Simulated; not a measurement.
# Pd2Co2, LDA: a self-consistent calculation at fixed positions

Program: an electronic-structure code (development build), plane waves with its own PAW datasets. The cell is disordered. It was generated, and needn't be a real material.

## Input

Lengths are in Å, energies in eV and positions fractional. Keys for the starting density, mixing and convergence are left out.

```yaml
crystal:
  lattice:
    - [3.54704, 0.653371, 0.030363]
    - [-0.502053, 3.391572, 0.046684]
    - [0.153066, -0.423154, 3.899066]
  atoms:
    - { symbol: Pd, position: [0.073667, 0.881657, 0.001166] }
    - { symbol: Pd, position: [0.561466, 0.328532, 0.926871] }
    - { symbol: Co, position: [0.121251, 0.294585, 0.504374] }
    - { symbol: Co, position: [0.567994, 0.823332, 0.37619] }
kpoints:
  mp_grid: { grid: [5, 5, 5], shift: [0.0, 0.0, 0.0] }
magnetization:
  spin_polarized: false
scf:
  occupations: { method: tetrahedron }
  lower_state_search: "off"
hamiltonian:
  pseudopotentials: { kind: paw }
  xc: lda
basis:
  ecutwfc: 420
```

## Result

- Free energy: -23812.1512 eV per cell, -5953.0378 eV per atom (its zero depends on the PAW datasets)
- Valence electrons: 70
- k-points at the start of the run: 63
- Spin: not polarised

Electrons near each atom are the smooth valence density's integral over a sphere (radii in Å: Pd 1.40, Co 1.39). The spheres may overlap, only waves up to 11 Å⁻¹ are summed, and the values aren't ionic charges.

| Atom | Electrons |
|---|---|
| Pd 1 | 17.93 |
| Pd 2 | 17.90 |
| Co 3 | 17.11 |
| Co 4 | 17.18 |

Long-wave Fourier components of the smooth valence density, as its integral over the cell times exp(-iG·r), in electrons:

| h k l | d, Å | Re | Im |
|---|---|---|---|
| 0 0 1 | 3.904 | 1.94 | -3.52 |
| 1 0 0 | 3.603 | -2.98 | -4.71 |
| 0 1 0 | 3.410 | 5.60 | -3.48 |
| 0 1 -1 | 2.705 | -9.18 | 8.75 |
| 1 0 1 | 2.689 | 1.67 | 6.95 |
| 1 0 -1 | 2.608 | -2.06 | 0.11 |
| 1 1 0 | 2.525 | -1.52 | -3.88 |
| 0 1 1 | 2.450 | 13.6 | -3.12 |
| 1 -1 0 | 2.430 | 9.19 | 2.60 |
| 1 1 -1 | 2.173 | 34.8 | 8.65 |
| 1 -1 1 | 2.154 | 9.65 | -30.4 |
| 1 1 1 | 2.071 | 20.3 | 23.6 |
| 1 -1 -1 | 1.983 | -10.4 | -29.0 |
| 0 0 2 | 1.952 | 20.8 | 14.3 |

This state isn't known to be the ground state.
